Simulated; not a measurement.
# Tb6Ca2Pt2, PBE: a self-consistent calculation at fixed positions

Program: an electronic-structure code (development build), plane waves with its own PAW datasets. The cell is a known structure type with other elements put in, at an estimated volume. It was generated, and needn't be a real material.

## Input

Lengths are in Å, energies in eV and positions fractional. Keys for the starting density, mixing and convergence are left out.

```yaml
crystal:
  lattice:
    - [3.863061, 0.0, 0.0]
    - [1.93153, -6.130036, 0.0]
    - [0.0, 0.0, -9.086084]
  atoms:
    - { symbol: Tb, position: [0.916, 0.168, 0.75] }
    - { symbol: Tb, position: [0.084, 0.832, 0.25] }
    - { symbol: Ca, position: [0.2508, 0.4984, 0.75] }
    - { symbol: Ca, position: [0.7492, 0.5016, 0.25] }
    - { symbol: Tb, position: [0.6245, 0.751, 0.9553] }
    - { symbol: Tb, position: [0.3755, 0.249, 0.4553] }
    - { symbol: Tb, position: [0.3755, 0.249, 0.0447] }
    - { symbol: Tb, position: [0.6245, 0.751, 0.5447] }
    - { symbol: Pt, position: [0.0, 0.0, 0.0] }
    - { symbol: Pt, position: [0.0, 0.0, 0.5] }
kpoints:
  mp_grid: { grid: [5, 3, 2], shift: [0.0, 0.5, 0.5] }
magnetization:
  spin_polarized: false
scf:
  occupations: { method: fermi_dirac }
  lower_state_search: "off"
hamiltonian:
  pseudopotentials: { kind: paw }
  xc: pbe
basis:
  ecutwfc: 420
```

## Result

- Free energy: -88306.5427 eV per cell, -8830.6543 eV per atom (its zero depends on the PAW datasets)
- Energy extrapolated to zero smearing: -88304.4762 eV per cell
- Valence electrons: 170
- k-points at the start of the run: 8
- Spin: not polarised

Electrons near each atom are the smooth valence density's integral over a sphere (radii in Å: Tb 1.40, Ca 1.40, Pt 1.40). The spheres may overlap, only waves up to 11 Å⁻¹ are summed, and the values aren't ionic charges.

| Atom | Electrons |
|---|---|
| Tb 1 | 17.41 |
| Tb 2 | 17.41 |
| Ca 3 | 8.87 |
| Ca 4 | 8.87 |
| Tb 5 | 17.37 |
| Tb 6 | 17.37 |
| Tb 7 | 17.37 |
| Tb 8 | 17.37 |
| Pt 9 | 17.75 |
| Pt 10 | 17.75 |

Long-wave Fourier components of the smooth valence density, as its integral over the cell times exp(-iG·r), in electrons:

| h k l | d, Å | Re | Im |
|---|---|---|---|
| 0 1 0 | 6.130 | 31.6 | 0.00 |
| 0 1 1 | 5.082 | 10.1 | 0.00 |
| 0 1 -1 | 5.082 | -10.1 | 0.00 |
| 0 0 2 | 4.543 | 34.4 | 0.00 |
| 1 1 0 | 3.684 | 10.6 | 0.00 |
| 1 0 0 | 3.684 | 10.6 | 0.00 |
| 0 1 2 | 3.650 | 25.6 | 0.00 |
| 0 1 -2 | 3.650 | 25.6 | 0.00 |
| 1 1 1 | 3.414 | 10.5 | 0.00 |
| 1 1 -1 | 3.414 | -10.5 | 0.00 |
| 1 0 1 | 3.414 | -10.5 | 0.00 |
| 1 0 -1 | 3.414 | 10.5 | 0.00 |
| 0 2 0 | 3.065 | -26.0 | 0.00 |
| 0 2 1 | 2.904 | 19.1 | 0.00 |

This state isn't known to be the ground state.
